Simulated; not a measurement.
# Sr4Cr2N6, a composed functional: a self-consistent calculation at fixed positions

Program: an electronic-structure code (development build), plane waves with its own PAW datasets. The cell matches entry 7012865 of the Crystallography Open Database, at 0.978 times its volume per atom.

## Input

Lengths are in Å, energies in eV and positions fractional. Keys for the starting density, mixing and convergence are left out.

```yaml
crystal:
  lattice:
    - [5.675255, 0.0, 0.0]
    - [2.549751, 5.330341, 0.0]
    - [2.47337, 0.993256, 6.047571]
  atoms:
    - { symbol: Sr, position: [0.34312, 0.05436, 0.80488] }
    - { symbol: Sr, position: [0.65688, 0.94564, 0.19512] }
    - { symbol: Sr, position: [0.08398, 0.68416, 0.67076] }
    - { symbol: Sr, position: [0.91602, 0.31584, 0.32924] }
    - { symbol: Cr, position: [0.35986, 0.55818, 0.18368] }
    - { symbol: Cr, position: [0.64014, 0.44182, 0.81632] }
    - { symbol: "N", position: [0.129, 0.8568, 0.2391] }
    - { symbol: "N", position: [0.871, 0.1432, 0.7609] }
    - { symbol: "N", position: [0.309, 0.4133, 0.9924] }
    - { symbol: "N", position: [0.691, 0.5867, 0.0076] }
    - { symbol: "N", position: [0.3997, 0.3369, 0.4122] }
    - { symbol: "N", position: [0.6003, 0.6631, 0.5878] }
kpoints:
  mp_grid: { grid: [4, 4, 3], shift: [0.5, 0.0, 0.5] }
magnetization:
  spin_polarized: false
scf:
  occupations: { method: fermi_dirac, width: 0.0231 }
  lower_state_search: "off"
hamiltonian:
  pseudopotentials: { kind: paw }
  xc: { exchange: b88, correlation: pbe }
basis:
  ecutwfc: 420
```

## Result

- Free energy: -23318.9296 eV per cell, -1943.2441 eV per atom (its zero depends on the PAW datasets)
- Energy extrapolated to zero smearing: -23318.9296 eV per cell
- Valence electrons: 98
- k-points at the start of the run: 24
- Spin: not polarised

Electrons near each atom are the smooth valence density's integral over a sphere (radii in Å: Sr 1.40, Cr 1.40, N 1.02). The spheres may overlap, only waves up to 11 Å⁻¹ are summed, and the values aren't ionic charges.

| Atom | Electrons |
|---|---|
| Sr 1 | 8.12 |
| Sr 2 | 8.12 |
| Sr 3 | 8.16 |
| Sr 4 | 8.16 |
| Cr 5 | 15.51 |
| Cr 6 | 15.51 |
| N 7 | 4.89 |
| N 8 | 4.89 |
| N 9 | 4.93 |
| N 10 | 4.93 |
| N 11 | 4.93 |
| N 12 | 4.93 |

Long-wave Fourier components of the smooth valence density, as its integral over the cell times exp(-iG·r), in electrons:

| h k l | d, Å | Re | Im |
|---|---|---|---|
| 0 0 1 | 6.048 | 9.82 | 0.00 |
| 0 1 0 | 5.260 | -21.3 | 0.00 |
| 1 0 0 | 4.906 | -14.7 | 0.00 |
| 1 1 1 | 4.586 | 14.4 | 0.00 |
| 1 0 1 | 4.489 | -18.8 | 0.00 |
| 1 1 0 | 4.488 | 17.1 | 0.00 |
| 0 1 1 | 4.332 | -0.91 | 0.00 |
| 0 1 -1 | 3.684 | -8.99 | 0.00 |
| 1 1 2 | 3.160 | -2.66 | 0.00 |
| 1 -1 0 | 3.075 | 7.22 | 0.00 |
| 1 1 -1 | 3.065 | -6.36 | 0.00 |
| 0 0 2 | 3.024 | -21.7 | 0.00 |
| 1 0 2 | 2.983 | -8.29 | 0.00 |
| 1 2 1 | 2.914 | 0.37 | 0.00 |

This state isn't known to be the ground state.
